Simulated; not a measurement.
# Ta2F6Ag2, PBE: a self-consistent calculation at fixed positions

Program: an electronic-structure code (development build), plane waves with its own PAW datasets. The cell is a known structure type with other elements put in, then strained and with its atoms displaced. It was generated, and needn't be a real material.

## Input

Lengths are in Å, energies in eV and positions fractional. Keys for the starting density, mixing and convergence are left out.

```yaml
crystal:
  lattice:
    - [6.025013, -0.166129, 0.107692]
    - [-3.156379, 5.106738, -0.257551]
    - [0.184981, -3.543647, 4.846728]
  atoms:
    - { symbol: Ta, position: [0.987007, 0.996532, 0.011029] }
    - { symbol: Ta, position: [0.493329, 0.001474, 0.501698] }
    - { symbol: F, position: [0.802152, 0.511403, 0.738894] }
    - { symbol: F, position: [0.232255, 0.046748, 0.75376] }
    - { symbol: F, position: [0.693909, 0.939608, 0.744606] }
    - { symbol: F, position: [0.760872, 0.952097, 0.255259] }
    - { symbol: F, position: [0.209775, 0.529638, 0.265638] }
    - { symbol: F, position: [0.315734, 0.043187, 0.246849] }
    - { symbol: Ag, position: [0.254214, 0.507719, 0.75799] }
    - { symbol: Ag, position: [0.736112, 0.493145, 0.233392] }
kpoints:
  mp_grid: { grid: [4, 5, 4], shift: [0.5, 0.5, 0.0] }
magnetization:
  spin_polarized: false
scf:
  occupations: { method: fermi_dirac }
  lower_state_search: "off"
hamiltonian:
  pseudopotentials: { kind: paw }
  xc: pbe
basis:
  ecutwfc: 420
```

## Result

- Free energy: -39891.9686 eV per cell, -3989.1969 eV per atom (its zero depends on the PAW datasets)
- Energy extrapolated to zero smearing: -39891.8081 eV per cell
- Valence electrons: 106
- k-points at the start of the run: 40
- Spin: not polarised

Electrons near each atom are the smooth valence density's integral over a sphere (radii in Å: Ta 1.40, F 0.96, Ag 1.40). The spheres may overlap, only waves up to 11 Å⁻¹ are summed, and the values aren't ionic charges.

| Atom | Electrons |
|---|---|
| Ta 1 | 11.36 |
| Ta 2 | 11.43 |
| F 3 | 6.80 |
| F 4 | 6.73 |
| F 5 | 6.69 |
| F 6 | 6.76 |
| F 7 | 6.81 |
| F 8 | 6.70 |
| Ag 9 | 17.91 |
| Ag 10 | 17.91 |

Long-wave Fourier components of the smooth valence density, as its integral over the cell times exp(-iG·r), in electrons:

| h k l | d, Å | Re | Im |
|---|---|---|---|
| 0 1 -1 | 4.841 | -0.52 | 0.81 |
| 1 -1 0 | 4.835 | 0.14 | -0.17 |
| 1 0 0 | 4.725 | -1.85 | 0.34 |
| 0 0 1 | 4.697 | 1.26 | -0.43 |
| 1 -1 1 | 4.380 | -2.08 | -0.08 |
| 1 0 -1 | 4.122 | -2.63 | 0.19 |
| 0 1 0 | 3.934 | -1.93 | 2.35 |
| 2 -1 0 | 3.008 | 27.6 | 4.33 |
| 0 1 -2 | 2.996 | 28.1 | -2.03 |
| 1 -2 1 | 2.987 | 26.1 | 0.67 |
| 1 0 1 | 2.870 | 27.0 | 2.24 |
| 1 1 -1 | 2.853 | 24.5 | 2.29 |
| 1 -1 -1 | 2.839 | 27.6 | -1.35 |
| 2 -2 1 | 2.631 | 0.32 | -1.56 |

This state isn't known to be the ground state.
